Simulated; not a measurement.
# Pb, PBE: a self-consistent calculation at fixed positions

Program: an electronic-structure code (development build), plane waves with its own PAW datasets. The system is an isolated atom, molecule or cluster in a periodic box.

## Input

Lengths are in Å, energies in eV and positions fractional. Keys for the starting density, mixing and convergence are left out.

```yaml
crystal:
  lattice:
    - [8.357155, 0.0, 0.0]
    - [0.0, 8.438515, 0.0]
    - [0.0, 0.0, 9.675105]
  atoms:
    - { symbol: Pb, position: [0.667721, 0.527387, 0.974347] }
kpoints:
  mp_grid: { grid: [1, 1, 1], shift: [0.0, 0.0, 0.0] }
magnetization:
  spin_polarized: false
scf:
  occupations: { method: fermi_dirac }
  lower_state_search: "off"
hamiltonian:
  pseudopotentials: { kind: paw }
  xc: pbe
basis:
  ecutwfc: 420
```

## Result

- Free energy: -11903.2030 eV per cell, -11903.2030 eV per atom (its zero depends on the PAW datasets)
- Energy extrapolated to zero smearing: -11903.0122 eV per cell
- Valence electrons: 14
- k-points at the start of the run: 1
- Spin: not polarised

Electrons near each atom are the smooth valence density's integral over a sphere (radii in Å: Pb 1.40). The spheres may overlap, only waves up to 11 Å⁻¹ are summed, and the values aren't ionic charges.

| Atom | Electrons |
|---|---|
| Pb 1 | 11.85 |

Long-wave Fourier components of the smooth valence density, as its integral over the cell times exp(-iG·r), in electrons:

| h k l | d, Å | Re | Im |
|---|---|---|---|
| 0 0 1 | 9.675 | 12.8 | 2.08 |
| 0 1 0 | 8.438 | -12.5 | 2.17 |
| 1 0 0 | 8.357 | -6.25 | 11.0 |
| 0 1 1 | 6.359 | -11.8 | 0.13 |
| 0 1 -1 | 6.359 | -11.2 | 3.86 |
| 1 0 1 | 6.324 | -7.39 | 9.18 |
| 1 0 -1 | 6.324 | -4.10 | 11.0 |
| 1 1 0 | 5.938 | 3.90 | -10.9 |
| 1 -1 0 | 5.938 | 7.34 | -8.92 |
| 1 1 1 | 5.061 | 5.24 | -9.46 |
| 1 1 -1 | 5.061 | 1.98 | -10.6 |
| 1 -1 1 | 5.061 | 8.13 | -7.14 |
| 1 -1 -1 | 5.061 | 5.45 | -9.34 |
| 0 0 2 | 4.838 | 10.0 | 3.34 |

This state isn't known to be the ground state.
